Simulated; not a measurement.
# Sc4Sb2, r2SCAN: a self-consistent calculation at fixed positions

Program: an electronic-structure code (development build), plane waves with its own PAW datasets. The cell is a slab in vacuum. It was generated, and needn't be a real material.

## Input

Lengths are in Å, energies in eV and positions fractional. Keys for the starting density, mixing and convergence are left out.

```yaml
crystal:
  lattice:
    - [4.218011, 0.0, 0.0]
    - [-0.058116, 4.412894, 0.0]
    - [0.0, 0.0, 18.177828]
  atoms:
    - { symbol: Sc, position: [0.737532, 0.323669, 0.297378] }
    - { symbol: Sc, position: [0.233394, 0.716968, 0.304045] }
    - { symbol: Sc, position: [0.231741, 0.240974, 0.009511] }
    - { symbol: Sc, position: [0.774914, 0.766851, 0.165253] }
    - { symbol: Sb, position: [0.257256, 0.258337, 0.177618] }
    - { symbol: Sb, position: [0.734757, 0.76056, 0.427996] }
kpoints:
  mp_grid: { grid: [4, 4, 1], shift: [0.5, 0.5, 0.0] }
magnetization:
  spin_polarized: false
scf:
  occupations: { method: fermi_dirac, width: 0.0112 }
  lower_state_search: "off"
hamiltonian:
  pseudopotentials: { kind: paw }
  xc: r2scan
basis:
  ecutwfc: 500
```

## Result

- Free energy: -21559.3250 eV per cell, -3593.2208 eV per atom (its zero depends on the PAW datasets)
- Energy extrapolated to zero smearing: -21559.3223 eV per cell
- Valence electrons: 74
- k-points at the start of the run: 8
- Spin: not polarised

Electrons near each atom are the smooth valence density's integral over a sphere (radii in Å: Sc 1.40, Sb 1.40). The spheres may overlap, only waves up to 11 Å⁻¹ are summed, and the values aren't ionic charges.

| Atom | Electrons |
|---|---|
| Sc 1 | 9.55 |
| Sc 2 | 9.55 |
| Sc 3 | 9.13 |
| Sc 4 | 9.37 |
| Sb 5 | 13.27 |
| Sb 6 | 12.99 |

Long-wave Fourier components of the smooth valence density, as the integral over the cell of the density times exp(-iG·r), in electrons:

| h k l | d, Å | Re | Im |
|---|---|---|---|
| 0 0 1 | 18.178 | 2.60 | -50.1 |
| 0 0 2 | 9.089 | -11.1 | 1.83 |
| 0 0 3 | 6.059 | -0.41 | -1.31 |
| 0 0 4 | 4.545 | 3.00 | 11.6 |
| 0 1 0 | 4.413 | -3.92 | 0.94 |
| 0 1 1 | 4.288 | 3.24 | -14.8 |
| 0 1 -1 | 4.288 | -0.17 | -23.8 |
| 1 0 0 | 4.218 | 0.76 | 0.25 |
| 1 0 1 | 4.109 | 3.31 | -18.4 |
| 1 0 -1 | 4.109 | 0.93 | -17.6 |
| 0 1 2 | 3.970 | -7.40 | -0.76 |
| 0 1 -2 | 3.970 | 17.3 | 4.65 |
| 1 0 2 | 3.826 | -11.0 | 0.33 |
| 1 0 -2 | 3.826 | 10.6 | 3.13 |

This state isn't known to be the ground state.
